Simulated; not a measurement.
# RuO3Y, PBE +U with spin-orbit coupling: a self-consistent calculation at fixed positions

Program: an electronic-structure code (development build), plane waves with its own PAW datasets. The cell is a known structure type with other elements put in, at an estimated volume, with no exact symmetry. It was generated, and needn't be a real material.

## Input

Lengths are in Å, energies in eV and positions fractional. Keys for the starting density, mixing and convergence are left out.

```yaml
crystal:
  lattice:
    - [4.10267478, 0.0, 0.0]
    - [0.0, 4.10267478, 0.0]
    - [0.0, 0.0, 4.10267478]
  atoms:
    - { symbol: Ru, position: [0.977883487, 0.014265549, 0.983140927] }
    - { symbol: O, position: [0.485679654, 0.99338418, 0.97116154] }
    - { symbol: O, position: [0.008854819, 0.476498432, 0.000687636] }
    - { symbol: O, position: [0.995755179, 0.999062004, 0.495641311] }
    - { symbol: "Y", position: [0.487294505, 0.506073012, 0.495883348] }
kpoints:
  mp_grid: { grid: [5, 5, 5], shift: [0.0, 0.0, 0.0] }
magnetization:
  noncollinear: true
  spin_orbit: true
scf:
  occupations: { method: fermi_dirac, width: 0.0191 }
hamiltonian:
  pseudopotentials: { kind: paw_fr }
  xc: pbe
  hubbard:
    projectors: all-electron-ortho-atomic
    sites: [{ species: Ru, l: d, u_eff: 3.0 }]
basis:
  ecutwfc: 420
```

## Result

- Free energy: -11429.8364 eV per cell, -2285.9673 eV per atom (its zero depends on the PAW datasets)
- Energy extrapolated to zero smearing: -11429.8331 eV per cell
- Valence electrons: 45
- k-points at the start of the run: 63
- Spin: spinor wavefunctions, with every site's spin moment under 0.01 μB

Electrons near each atom are the smooth valence density's integral over a sphere (radii in Å: Ru 1.40, O 0.95, Y 1.40). The spheres may overlap, only waves up to 11 Å⁻¹ are summed, and the values aren't ionic charges.

| Atom | Electrons |
|---|---|
| Ru 1 | 15.54 |
| O 2 | 5.63 |
| O 3 | 5.65 |
| O 4 | 5.63 |
| Y 5 | 8.46 |

Eigenvalues of the Hubbard occupation matrices (spin and orbital together):

- Ru 1 4d: 0.33 0.33 0.34 0.34 0.65 0.65 0.97 0.97 0.98 0.98

Long-wave Fourier components of the smooth valence density, as the integral over the cell of the density times exp(-iG·r), in electrons:

| h k l | d, Å | Re | Im |
|---|---|---|---|
| 0 0 1 | 4.103 | 10.1 | 1.86 |
| 0 1 0 | 4.103 | 10.3 | -1.30 |
| 1 0 0 | 4.103 | 10.2 | 0.47 |
| 0 1 1 | 2.901 | 9.75 | 0.28 |
| 0 1 -1 | 2.901 | 9.62 | -3.31 |
| 1 0 1 | 2.901 | 9.66 | 1.08 |
| 1 0 -1 | 2.901 | 9.81 | 0.78 |
| 1 1 0 | 2.901 | 9.86 | -0.16 |
| 1 -1 0 | 2.901 | 9.61 | 3.48 |
| 1 1 1 | 2.369 | -7.27 | -0.78 |
| 1 1 -1 | 2.369 | -7.39 | -0.68 |
| 1 -1 1 | 2.369 | -7.61 | 1.68 |
| 1 -1 -1 | 2.369 | -7.33 | 1.83 |
| 0 0 2 | 2.051 | 17.9 | 2.64 |

A later search on this cell and these settings reached a state 47 meV per atom lower, so the state above isn't the ground state.
